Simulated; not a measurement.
# EuRhCr4Si2, PBE: a self-consistent calculation at fixed positions

Program: an electronic-structure code (development build), plane waves with its own PAW datasets. The cell is a known structure type with other elements put in, at an estimated volume. It was generated, and needn't be a real material.

## Input

Lengths are in Å, energies in eV and positions fractional. Keys for the starting density, mixing and convergence are left out.

```yaml
crystal:
  lattice:
    - [4.05833685, 0.0, 0.0]
    - [0.0, 4.05833685, 0.0]
    - [0.0, 0.0, 8.00152181]
  atoms:
    - { symbol: Eu, position: [0.0, 0.0, 0.5], spin: 7.0 }
    - { symbol: Rh, position: [0.0, 0.0, 0.0], spin: 1.0 }
    - { symbol: Cr, position: [0.0, 0.5, 0.167], spin: 3.0 }
    - { symbol: Cr, position: [0.5, 0.0, 0.167], spin: 3.0 }
    - { symbol: Cr, position: [0.0, 0.5, 0.833], spin: 3.0 }
    - { symbol: Cr, position: [0.5, 0.0, 0.833], spin: 3.0 }
    - { symbol: Si, position: [0.5, 0.5, 0.3578] }
    - { symbol: Si, position: [0.5, 0.5, 0.6422] }
kpoints:
  mp_grid: { grid: [5, 5, 3], shift: [0.0, 0.0, 0.0] }
magnetization:
  spin_polarized: true
scf:
  occupations: { method: cold, width: 0.1346 }
hamiltonian:
  pseudopotentials: { kind: paw }
  xc: pbe
basis:
  ecutwfc: 420
```

## Result

- Free energy: -29950.6760 eV per cell, -3743.8345 eV per atom (its zero depends on the PAW datasets)
- Energy extrapolated to zero smearing: -29950.7010 eV per cell
- Valence electrons: 98
- k-points at the start of the run: 38 (the crystal's symmetry wasn't imposed)
- Spin: collinear
- Total spin moment of the cell: about 6.9 μB

Electrons near each atom are the smooth valence density's integral over a sphere (radii in Å: Eu 1.40, Rh 1.40, Cr 1.40, Si 1.40). The spheres may overlap, only waves up to 11 Å⁻¹ are summed, and the values aren't ionic charges. The spin moments are the program's own, from other spheres that don't overlap.

| Atom | Electrons | Spin moment, μB |
|---|---|---|
| Eu 1 | 14.86 | 6.59 |
| Rh 2 | 16.85 | 0.01 |
| Cr 3 | 13.49 | -2.37 |
| Cr 4 | 13.49 | 2.38 |
| Cr 5 | 13.49 | -2.37 |
| Cr 6 | 13.49 | 2.38 |
| Si 7 | 3.66 | -0.01 |
| Si 8 | 3.66 | -0.01 |

Long-wave Fourier components of the smooth valence density, as its integral over the cell times exp(-iG·r), in electrons:

| h k l | d, Å | Re | Im |
|---|---|---|---|
| 0 0 1 | 8.002 | 22.3 | 0.00 |
| 0 1 0 | 4.058 | 21.1 | 0.00 |
| 1 0 0 | 4.058 | 21.1 | 0.00 |
| 0 0 2 | 4.001 | 1.89 | 0.00 |
| 0 1 1 | 3.619 | 3.13 | 0.00 |
| 0 1 -1 | 3.619 | 3.13 | 0.00 |
| 1 0 1 | 3.619 | 3.13 | 0.00 |
| 1 0 -1 | 3.619 | 3.13 | 0.00 |
| 1 1 0 | 2.870 | -14.8 | 0.00 |
| 1 -1 0 | 2.870 | -14.8 | 0.00 |
| 0 1 2 | 2.849 | 19.8 | 0.00 |
| 0 1 -2 | 2.849 | 19.8 | 0.00 |
| 1 0 2 | 2.849 | 19.8 | 0.00 |
| 1 0 -2 | 2.849 | 19.8 | 0.00 |

This state isn't known to be the ground state.
